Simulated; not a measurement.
# Sb2CdZnBr2S4, r2SCAN with spin-orbit coupling: a self-consistent calculation at fixed positions

Program: an electronic-structure code (development build), plane waves with its own PAW datasets. The cell is a crystal's, with a point defect. It was generated, and needn't be a real material.

## Input

Lengths are in Å, energies in eV and positions fractional. Keys for the starting density, mixing and convergence are left out.

```yaml
crystal:
  lattice:
    - [-0.070961, 3.848995, 0.133046]
    - [6.433601, -2.041273, -0.012506]
    - [0.104443, -0.330298, -9.460088]
  atoms:
    - { symbol: Sb, position: [0.291493, 0.579208, 0.299412] }
    - { symbol: Sb, position: [0.717032, 0.422313, 0.694053] }
    - { symbol: Cd, position: [0.999925, 0.012501, 0.991284] }
    - { symbol: Zn, position: [0.99953, 0.007387, 0.498077] }
    - { symbol: Br, position: [0.37768, 0.727691, 0.914814] }
    - { symbol: Br, position: [0.635877, 0.2705, 0.071923] }
    - { symbol: S, position: [0.334581, 0.693648, 0.550132] }
    - { symbol: S, position: [0.639226, 0.291111, 0.460257] }
    - { symbol: S, position: [0.889229, 0.836698, 0.255957] }
    - { symbol: S, position: [0.079984, 0.164116, 0.733909] }
kpoints:
  mp_grid: { grid: [5, 3, 2], shift: [0.5, 0.0, 0.5] }
magnetization:
  noncollinear: true
  spin_orbit: true
scf:
  occupations: { method: cold, width: 0.0367 }
hamiltonian:
  pseudopotentials: { kind: paw_fr }
  xc: r2scan
basis:
  ecutwfc: 500
```

## Result

- Free energy: -33766.6993 eV per cell, -3376.6699 eV per atom (its zero depends on the PAW datasets)
- Energy extrapolated to zero smearing: -33766.6993 eV per cell
- Valence electrons: 100
- k-points at the start of the run: 15
- Spin: spinor wavefunctions, with every site's spin moment under 0.01 μB

Electrons near each atom are the smooth valence density's integral over a sphere (radii in Å: Sb 1.40, Cd 1.40, Zn 1.40, Br 1.40, S 1.32). The spheres may overlap, only waves up to 11 Å⁻¹ are summed, and the values aren't ionic charges.

| Atom | Electrons |
|---|---|
| Sb 1 | 12.94 |
| Sb 2 | 13.02 |
| Cd 3 | 18.69 |
| Zn 4 | 10.96 |
| Br 5 | 6.14 |
| Br 6 | 6.16 |
| S 7 | 5.30 |
| S 8 | 5.39 |
| S 9 | 5.36 |
| S 10 | 5.41 |

Long-wave Fourier components of the smooth valence density, as its integral over the cell times exp(-iG·r), in electrons:

| h k l | d, Å | Re | Im |
|---|---|---|---|
| 0 0 1 | 9.444 | -1.57 | 1.54 |
| 0 1 0 | 6.395 | 6.58 | -1.96 |
| 0 1 1 | 5.297 | 26.0 | 0.18 |
| 0 1 -1 | 5.293 | 3.49 | -1.00 |
| 0 0 2 | 4.722 | 12.6 | 0.76 |
| 0 1 2 | 3.800 | 23.0 | -0.38 |
| 0 1 -2 | 3.797 | 42.5 | -5.33 |
| 1 -1 0 | 3.715 | 16.3 | 2.49 |
| 1 0 0 | 3.642 | 15.9 | 0.63 |
| 1 -1 -1 | 3.539 | -4.44 | 1.34 |
| 1 0 -1 | 3.475 | 16.2 | -1.04 |
| 1 -1 1 | 3.380 | 17.4 | 1.04 |
| 1 0 1 | 3.325 | -4.58 | 1.40 |
| 0 2 0 | 3.198 | 18.9 | -3.62 |

This state isn't known to be the ground state.
